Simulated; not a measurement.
# PbO3Sr, r2SCAN: a self-consistent calculation at fixed positions

Program: an electronic-structure code (development build), plane waves with its own PAW datasets. The cell is a known structure type with other elements put in, at an estimated volume. It was generated, and needn't be a real material.

## Input

Lengths are in Å, energies in eV and positions fractional. Keys for the starting density, mixing and convergence are left out.

```yaml
crystal:
  lattice:
    - [3.174366, 3.178139, 0.0]
    - [3.174366, -3.178139, 0.0]
    - [0.0, 0.0, -4.455969]
  atoms:
    - { symbol: Pb, position: [0.0, 0.0, 0.0] }
    - { symbol: O, position: [0.482, 0.038, 0.5] }
    - { symbol: O, position: [0.962, 0.518, 0.5] }
    - { symbol: O, position: [0.48, 0.52, 0.0] }
    - { symbol: Sr, position: [0.469, 0.531, 0.5] }
kpoints:
  mp_grid: { grid: [4, 4, 4], shift: [0.0, 0.0, 0.5] }
magnetization:
  spin_polarized: false
scf:
  occupations: { method: fermi_dirac }
  lower_state_search: "off"
hamiltonian:
  pseudopotentials: { kind: paw }
  xc: r2scan
basis:
  ecutwfc: 500
```

## Result

- Free energy: -17177.5171 eV per cell, -3435.5034 eV per atom (its zero depends on the PAW datasets)
- Energy extrapolated to zero smearing: -17177.4343 eV per cell
- Valence electrons: 42
- k-points at the start of the run: 14
- Spin: not polarised

Electrons near each atom are the smooth valence density's integral over a sphere (radii in Å: Pb 1.40, O 0.95, Sr 1.40). The spheres may overlap, only waves up to 11 Å⁻¹ are summed, and the values aren't ionic charges.

| Atom | Electrons |
|---|---|
| Pb 1 | 11.59 |
| O 2 | 5.49 |
| O 3 | 5.49 |
| O 4 | 5.48 |
| Sr 5 | 8.52 |

Long-wave Fourier components of the smooth valence density, as the integral over the cell of the density times exp(-iG·r), in electrons:

| h k l | d, Å | Re | Im |
|---|---|---|---|
| 0 1 0 | 4.492 | -2.10 | 1.31 |
| 1 0 0 | 4.492 | -2.10 | -1.31 |
| 0 0 1 | 4.456 | -2.18 | 0.00 |
| 1 -1 0 | 3.178 | 8.16 | -0.15 |
| 1 1 0 | 3.174 | 8.18 | 0.00 |
| 0 1 1 | 3.163 | 8.14 | 0.19 |
| 0 1 -1 | 3.163 | 8.14 | 0.19 |
| 1 0 1 | 3.163 | 8.14 | -0.19 |
| 1 0 -1 | 3.163 | 8.14 | -0.19 |
| 1 -1 1 | 2.587 | 14.1 | 2.28 |
| 1 -1 -1 | 2.587 | 14.1 | 2.28 |
| 1 1 1 | 2.585 | 14.4 | 0.00 |
| 1 1 -1 | 2.585 | 14.4 | 0.00 |
| 0 2 0 | 2.246 | 17.8 | -4.40 |

This state isn't known to be the ground state.
